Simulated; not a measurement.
# Tb4P12, a composed functional: a self-consistent calculation at fixed positions

Program: an electronic-structure code (development build), plane waves with its own PAW datasets. The cell is a known structure type with other elements put in, then strained and with its atoms displaced. It was generated, and needn't be a real material.

## Input

Lengths are in Å, energies in eV and positions fractional. Keys for the starting density, mixing and convergence are left out.

```yaml
crystal:
  lattice:
    - [7.048214, -0.000951, 0.015889]
    - [-0.001026, 7.638612, 0.007039]
    - [0.010992, 0.004514, 4.849656]
  atoms:
    - { symbol: Tb, position: [0.371827, 0.25355, 0.055018] }
    - { symbol: Tb, position: [0.13554, 0.746187, 0.545299] }
    - { symbol: Tb, position: [0.877867, 0.249741, 0.429364] }
    - { symbol: Tb, position: [0.632241, 0.735897, 0.952702] }
    - { symbol: P, position: [0.523841, 0.256148, 0.583789] }
    - { symbol: P, position: [0.972868, 0.76082, 0.085379] }
    - { symbol: P, position: [0.032346, 0.257789, 0.904279] }
    - { symbol: P, position: [0.473023, 0.756908, 0.418919] }
    - { symbol: P, position: [0.163063, 0.068701, 0.36728] }
    - { symbol: P, position: [0.330015, 0.945345, 0.869955] }
    - { symbol: P, position: [0.661871, 0.427272, 0.137971] }
    - { symbol: P, position: [0.83552, 0.558768, 0.613307] }
    - { symbol: P, position: [0.831347, 0.930135, 0.629167] }
    - { symbol: P, position: [0.66398, 0.068576, 0.124297] }
    - { symbol: P, position: [0.348102, 0.554633, 0.882754] }
    - { symbol: P, position: [0.169761, 0.431421, 0.370168] }
kpoints:
  mp_grid: { grid: [3, 3, 4], shift: [0.0, 0.0, 0.5] }
magnetization:
  spin_polarized: false
scf:
  occupations: { method: fermi_dirac, width: 0.0126 }
hamiltonian:
  pseudopotentials: { kind: paw }
  xc: { exchange: r2scan, correlation: pbe }
total_charge: -1
basis:
  ecutwfc: 500
```

## Result

- Free energy: -48890.4355 eV per cell, -3055.6522 eV per atom (its zero depends on the PAW datasets)
- Energy extrapolated to zero smearing: -48890.4332 eV per cell
- Valence electrons: 137
- k-points at the start of the run: 18
- Spin: not polarised

Electrons near each atom are the smooth valence density's integral over a sphere (radii in Å: Tb 1.40, P 1.39). The spheres may overlap, only waves up to 11 Å⁻¹ are summed, and the values aren't ionic charges.

| Atom | Electrons |
|---|---|
| Tb 1 | 17.78 |
| Tb 2 | 17.55 |
| Tb 3 | 17.67 |
| Tb 4 | 17.58 |
| P 5 | 4.56 |
| P 6 | 4.59 |
| P 7 | 4.58 |
| P 8 | 4.61 |
| P 9 | 4.66 |
| P 10 | 4.55 |
| P 11 | 4.76 |
| P 12 | 4.61 |
| P 13 | 4.54 |
| P 14 | 4.60 |
| P 15 | 4.69 |
| P 16 | 4.70 |

Long-wave Fourier components of the smooth valence density, as its integral over the cell times exp(-iG·r), in electrons:

| h k l | d, Å | Re | Im |
|---|---|---|---|
| 0 1 0 | 7.639 | -2.29 | -1.10 |
| 1 0 0 | 7.048 | -0.25 | -0.87 |
| 1 -1 0 | 5.181 | 2.07 | -0.16 |
| 1 1 0 | 5.179 | 0.63 | -0.97 |
| 0 0 1 | 4.850 | 0.31 | -3.32 |
| 0 1 1 | 4.098 | -20.5 | -1.14 |
| 0 1 -1 | 4.091 | 18.7 | -0.57 |
| 1 0 1 | 4.004 | -34.1 | 0.18 |
| 1 0 -1 | 3.987 | -35.5 | 2.57 |
| 0 2 0 | 3.819 | -50.7 | -1.11 |
| 1 1 1 | 3.548 | -31.7 | -0.95 |
| 1 -1 1 | 3.544 | 35.1 | -0.14 |
| 1 -1 -1 | 3.537 | 33.2 | -2.20 |
| 1 1 -1 | 3.532 | -30.9 | 1.13 |

This state isn't known to be the ground state.
